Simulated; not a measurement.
# HgO, PBE: a self-consistent calculation at fixed positions

Program: an electronic-structure code (development build), plane waves with its own PAW datasets. The cell is a known structure type with other elements put in, then strained and with its atoms displaced. It was generated, and needn't be a real material.

## Input

Lengths are in Å, energies in eV and positions fractional. Keys for the starting density, mixing and convergence are left out.

```yaml
crystal:
  lattice:
    - [0.064059, 2.39436, 2.412426]
    - [2.447012, 0.077577, 2.398908]
    - [2.535928, 2.469759, -0.011339]
  atoms:
    - { symbol: Hg, position: [0.021838, 0.987722, 0.972753] }
    - { symbol: O, position: [0.482124, 0.532773, 0.498753] }
kpoints:
  mp_grid: { grid: [7, 7, 6], shift: [0.0, 0.5, 0.0] }
magnetization:
  spin_polarized: false
scf:
  occupations: { method: fermi_dirac }
  lower_state_search: "off"
hamiltonian:
  pseudopotentials: { kind: paw }
  xc: pbe
basis:
  ecutwfc: 420
```

## Result

- Free energy: -14378.6004 eV per cell, -7189.3002 eV per atom (its zero depends on the PAW datasets)
- Energy extrapolated to zero smearing: -14378.5927 eV per cell
- Valence electrons: 26
- k-points at the start of the run: 148
- Spin: not polarised

Electrons near each atom are the smooth valence density's integral over a sphere (radii in Å: Hg 1.40, O 0.95). The spheres may overlap, only waves up to 11 Å⁻¹ are summed, and the values aren't ionic charges.

| Atom | Electrons |
|---|---|
| Hg 1 | 18.47 |
| O 2 | 5.50 |

Long-wave Fourier components of the smooth valence density, as its integral over the cell times exp(-iG·r), in electrons:

| h k l | d, Å | Re | Im |
|---|---|---|---|
| 0 0 1 | 2.862 | 7.52 | 2.00 |
| 1 1 1 | 2.844 | 7.60 | 1.68 |
| 1 0 0 | 2.746 | 7.32 | -2.04 |
| 0 1 0 | 2.726 | 7.40 | 1.72 |
| 0 1 1 | 2.456 | 13.7 | 1.80 |
| 1 1 0 | 2.411 | 13.8 | -0.95 |
| 1 0 1 | 2.390 | 13.7 | 0.78 |
| 1 1 2 | 1.769 | 8.51 | 1.58 |
| 1 0 -1 | 1.729 | 8.08 | -1.59 |
| 1 2 1 | 1.712 | 8.00 | 0.45 |
| 2 1 1 | 1.698 | 8.08 | -0.09 |
| 0 1 -1 | 1.696 | 7.98 | -1.02 |
| 1 -1 0 | 1.661 | 7.47 | -0.51 |
| 0 1 2 | 1.505 | 2.28 | 2.13 |

This state isn't known to be the ground state.
